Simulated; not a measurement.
# O, a composed functional: a self-consistent calculation at fixed positions

Program: an electronic-structure code (development build), plane waves with its own PAW datasets. The system is an isolated atom, molecule or cluster in a periodic box.

## Input

Lengths are in Å, energies in eV and positions fractional. Keys for the starting density, mixing and convergence are left out.

```yaml
crystal:
  lattice:
    - [9.789357, 0.0, 0.0]
    - [0.0, 9.346935, 0.0]
    - [0.0, 0.0, 10.622591]
  atoms:
    - { symbol: O, position: [0.762524, 0.170952, 0.264307] }
kpoints:
  mp_grid: { grid: [1, 1, 1], shift: [0.0, 0.0, 0.0] }
magnetization:
  spin_polarized: false
scf:
  occupations: { method: fermi_dirac, width: 0.0312 }
  lower_state_search: "off"
hamiltonian:
  pseudopotentials: { kind: paw }
  xc: { exchange: r2scan, correlation: pbesol }
basis:
  ecutwfc: 500
```

## Result

- Free energy: -561.3764 eV per cell, -561.3764 eV per atom (its zero depends on the PAW datasets)
- Energy extrapolated to zero smearing: -561.3168 eV per cell
- Valence electrons: 6
- k-points at the start of the run: 1
- Spin: not polarised

Electrons near each atom are the smooth valence density's integral over a sphere (radii in Å: O 0.95). The spheres may overlap, only waves up to 11 Å⁻¹ are summed, and the values aren't ionic charges.

| Atom | Electrons |
|---|---|
| O 1 | 5.03 |

Long-wave Fourier components of the smooth valence density, as its integral over the cell times exp(-iG·r), in electrons:

| h k l | d, Å | Re | Im |
|---|---|---|---|
| 0 0 1 | 10.623 | -0.52 | -5.79 |
| 1 0 0 | 9.789 | 0.46 | 5.77 |
| 0 1 0 | 9.347 | 2.75 | -5.07 |
| 1 0 1 | 7.199 | 5.53 | -0.94 |
| 1 0 -1 | 7.199 | -5.61 | -0.06 |
| 0 1 1 | 7.017 | -5.14 | -2.21 |
| 0 1 -1 | 7.017 | 4.66 | 3.10 |
| 1 1 0 | 6.760 | 5.09 | 2.26 |
| 1 -1 0 | 6.760 | -4.67 | 3.03 |
| 1 1 1 | 5.703 | 1.74 | -5.11 |
| 1 1 -1 | 5.703 | -2.63 | 4.72 |
| 1 -1 1 | 5.703 | 3.33 | 4.25 |
| 1 -1 -1 | 5.703 | -2.52 | -4.78 |
| 0 0 2 | 5.311 | -5.23 | 0.95 |

This state isn't known to be the ground state.
